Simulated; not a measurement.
# Sb4Ag2Ce2, PBE: a self-consistent calculation at fixed positions

Program: an electronic-structure code (development build), plane waves with its own PAW datasets. The cell is strained, with displaced atoms. It was generated, and needn't be a real material.

## Input

Lengths are in Å, energies in eV and positions fractional. Keys for the starting density, mixing and convergence are left out.

```yaml
crystal:
  lattice:
    - [4.372174, 0.143961, 0.102737]
    - [0.143961, 4.299271, 0.075996]
    - [0.25241, 0.186712, 10.555332]
  atoms:
    - { symbol: Sb, position: [0.687666, 0.209949, 0.016328] }
    - { symbol: Sb, position: [0.262726, 0.811533, 0.992532] }
    - { symbol: Ag, position: [0.829433, 0.288523, 0.508431] }
    - { symbol: Ag, position: [0.251411, 0.733446, 0.505677] }
    - { symbol: Sb, position: [0.251265, 0.260587, 0.682728] }
    - { symbol: Sb, position: [0.761851, 0.72, 0.320928] }
    - { symbol: Ce, position: [0.286885, 0.226045, 0.24309] }
    - { symbol: Ce, position: [0.730161, 0.739538, 0.752307] }
kpoints:
  mp_grid: { grid: [4, 4, 2], shift: [0.5, 0.0, 0.5] }
magnetization:
  spin_polarized: false
scf:
  occupations: { method: fermi_dirac }
  lower_state_search: "off"
hamiltonian:
  pseudopotentials: { kind: paw }
  xc: pbe
basis:
  ecutwfc: 420
```

## Result

- Free energy: -54274.0636 eV per cell, -6784.2580 eV per atom (its zero depends on the PAW datasets)
- Energy extrapolated to zero smearing: -54273.8246 eV per cell
- Valence electrons: 122
- k-points at the start of the run: 16
- Spin: not polarised

Electrons near each atom are the smooth valence density's integral over a sphere (radii in Å: Sb 1.40, Ag 1.40, Ce 1.40). The spheres may overlap, only waves up to 11 Å⁻¹ are summed, and the values aren't ionic charges.

| Atom | Electrons |
|---|---|
| Sb 1 | 13.25 |
| Sb 2 | 13.22 |
| Ag 3 | 18.20 |
| Ag 4 | 18.15 |
| Sb 5 | 13.31 |
| Sb 6 | 13.26 |
| Ce 7 | 9.40 |
| Ce 8 | 9.36 |

Long-wave Fourier components of the smooth valence density, as its integral over the cell times exp(-iG·r), in electrons:

| h k l | d, Å | Re | Im |
|---|---|---|---|
| 0 0 1 | 10.542 | -19.5 | 0.97 |
| 0 0 2 | 5.271 | 24.1 | -4.41 |
| 1 0 0 | 4.361 | 0.13 | -2.61 |
| 0 1 0 | 4.290 | -0.48 | -0.22 |
| 1 0 1 | 4.097 | -4.70 | 1.28 |
| 0 1 1 | 4.021 | 18.0 | -1.78 |
| 1 0 -1 | 3.967 | -20.3 | -0.07 |
| 0 1 -1 | 3.929 | 8.00 | -0.53 |
| 0 0 3 | 3.514 | 10.0 | 1.37 |
| 1 0 2 | 3.438 | -9.09 | -1.59 |
| 0 1 2 | 3.383 | -16.2 | -0.24 |
| 1 0 -2 | 3.287 | 15.7 | -3.01 |
| 0 1 -2 | 3.275 | 20.5 | 1.18 |
| 1 1 0 | 3.163 | 10.2 | -7.11 |

This state isn't known to be the ground state.
